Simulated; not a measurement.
# LaBOs2Co2, a composed functional: a self-consistent calculation at fixed positions

Program: an electronic-structure code (development build), plane waves with its own PAW datasets. The cell is a known structure type with other elements put in, at an estimated volume. It was generated, and needn't be a real material.

## Input

Lengths are in Å, energies in eV and positions fractional. Keys for the starting density, mixing and convergence are left out.

```yaml
crystal:
  lattice:
    - [4.165684, 0.0, 0.0]
    - [0.0, 4.165684, 0.0]
    - [0.0, 0.0, 5.601042]
  atoms:
    - { symbol: La, position: [0.0, 0.0, 0.5] }
    - { symbol: B, position: [0.0, 0.0, 0.0] }
    - { symbol: Os, position: [0.5, 0.5, 0.2537] }
    - { symbol: Os, position: [0.5, 0.5, 0.7463] }
    - { symbol: Co, position: [0.0, 0.5, 0.0] }
    - { symbol: Co, position: [0.5, 0.0, 0.0] }
kpoints:
  mp_grid: { grid: [3, 3, 2], shift: [0, 0, 0] }
magnetization:
  spin_polarized: false
scf:
  occupations: { method: fermi_dirac }
hamiltonian:
  pseudopotentials: { kind: paw }
  xc:
    exchange: pbe
    correlation: pbe
    exx: { coeff: 0.153, omega: 0.232 }
basis:
  ecutwfc: 420
```

## Result

The hybrid ran on the mesh above. Its free energy and density were then corrected to a 4×4×3 mesh, by adding the change that a PBE run showed between the two meshes.

- Free energy: -39425.1058 eV per cell, -6570.8510 eV per atom (its zero depends on the PAW datasets)
- Valence electrons: 80
- k-points at the start of the run: 6
- Spin: not polarised

Electrons near each atom are the smooth valence density's integral over a sphere (radii in Å: La 1.40, B 1.15, Os 1.40, Co 1.39). The spheres may overlap, only waves up to 11 Å⁻¹ are summed, and the values aren't ionic charges.

| Atom | Electrons |
|---|---|
| La 1 | 8.19 |
| B 2 | 2.71 |
| Os 3 | 14.82 |
| Os 4 | 14.82 |
| Co 5 | 17.13 |
| Co 6 | 17.13 |

Long-wave Fourier components of the smooth valence density, as its integral over the cell times exp(-iG·r), in electrons:

| h k l | d, Å | Re | Im |
|---|---|---|---|
| 0 0 1 | 5.601 | 24.7 | 0.00 |
| 0 1 0 | 4.166 | -15.3 | 0.00 |
| 1 0 0 | 4.166 | -15.3 | 0.00 |
| 0 1 1 | 3.343 | -2.66 | 0.00 |
| 0 1 -1 | 3.343 | -2.66 | 0.00 |
| 1 0 1 | 3.343 | -2.66 | 0.00 |
| 1 0 -1 | 3.343 | -2.66 | 0.00 |
| 1 1 0 | 2.946 | -2.18 | 0.00 |
| 1 -1 0 | 2.946 | -2.18 | 0.00 |
| 0 0 2 | 2.800 | 12.1 | 0.00 |
| 1 1 1 | 2.607 | -25.7 | 0.00 |
| 1 1 -1 | 2.607 | -25.7 | 0.00 |
| 1 -1 1 | 2.607 | -25.7 | 0.00 |
| 1 -1 -1 | 2.607 | -25.7 | 0.00 |

This state isn't known to be the ground state.
